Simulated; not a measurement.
# CdSi2Te4, PBE0: a self-consistent calculation at fixed positions

Program: an electronic-structure code (development build), plane waves with its own PAW datasets. The cell is a known structure type with other elements put in, at an estimated volume. It was generated, and needn't be a real material.

## Input

Lengths are in Å, energies in eV and positions fractional. Keys for the starting density, mixing and convergence are left out.

```yaml
crystal:
  lattice:
    - [0.0, 6.118861, 0.0]
    - [6.118861, 0.0, 0.0]
    - [3.05943, 3.05943, -5.930063]
  atoms:
    - { symbol: Cd, position: [0.0, 0.0, 0.0] }
    - { symbol: Si, position: [0.75, 0.25, 0.5] }
    - { symbol: Si, position: [0.5, 0.5, 0.0] }
    - { symbol: Te, position: [0.395, 0.405, 0.73] }
    - { symbol: Te, position: [0.595, 0.125, 0.27] }
    - { symbol: Te, position: [0.875, 0.865, 0.73] }
    - { symbol: Te, position: [0.135, 0.605, 0.27] }
kpoints:
  mp_grid: { grid: [2, 2, 2], shift: [0, 0, 0] }
magnetization:
  spin_polarized: false
scf:
  occupations: { method: cold, width: 0.0478 }
hamiltonian:
  pseudopotentials: { kind: paw }
  xc: pbe0
basis:
  ecutwfc: 420
```

## Result

The hybrid ran on the mesh above. Its free energy and density were then corrected to a 4×4×3 mesh, by adding the change that a PBE run showed between the two meshes.

- Free energy: -37463.5177 eV per cell, -5351.9311 eV per atom (its zero depends on the PAW datasets)
- Valence electrons: 92
- k-points at the start of the run: 4
- Spin: not polarised

Electrons near each atom are the smooth valence density's integral over a sphere (radii in Å: Cd 1.40, Si 1.40, Te 1.40). The spheres may overlap, only waves up to 11 Å⁻¹ are summed, and the values aren't ionic charges.

| Atom | Electrons |
|---|---|
| Cd 1 | 18.75 |
| Si 2 | 3.23 |
| Si 3 | 3.24 |
| Te 4 | 14.16 |
| Te 5 | 14.16 |
| Te 6 | 14.16 |
| Te 7 | 14.16 |

Long-wave Fourier components of the smooth valence density, as its integral over the cell times exp(-iG·r), in electrons:

| h k l | d, Å | Re | Im |
|---|---|---|---|
| 0 0 1 | 5.930 | 10.9 | 0.00 |
| 0 1 0 | 5.438 | 11.5 | -1.32 |
| 0 1 1 | 5.438 | 11.5 | 1.31 |
| 1 0 0 | 5.438 | 11.5 | 1.31 |
| 1 0 1 | 5.438 | 11.5 | -1.32 |
| 1 1 1 | 4.327 | 16.4 | 0.00 |
| 1 -1 0 | 4.327 | 16.4 | 0.00 |
| 1 1 0 | 3.495 | 17.6 | 41.6 |
| 1 1 2 | 3.495 | 17.6 | -41.6 |
| 1 -1 1 | 3.495 | 17.6 | 41.6 |
| 1 -1 -1 | 3.495 | 17.6 | -41.6 |
| 0 1 2 | 3.321 | 16.2 | -1.91 |
| 0 1 -1 | 3.321 | 16.2 | 1.91 |
| 1 0 2 | 3.321 | 16.2 | 1.91 |

This state isn't known to be the ground state.
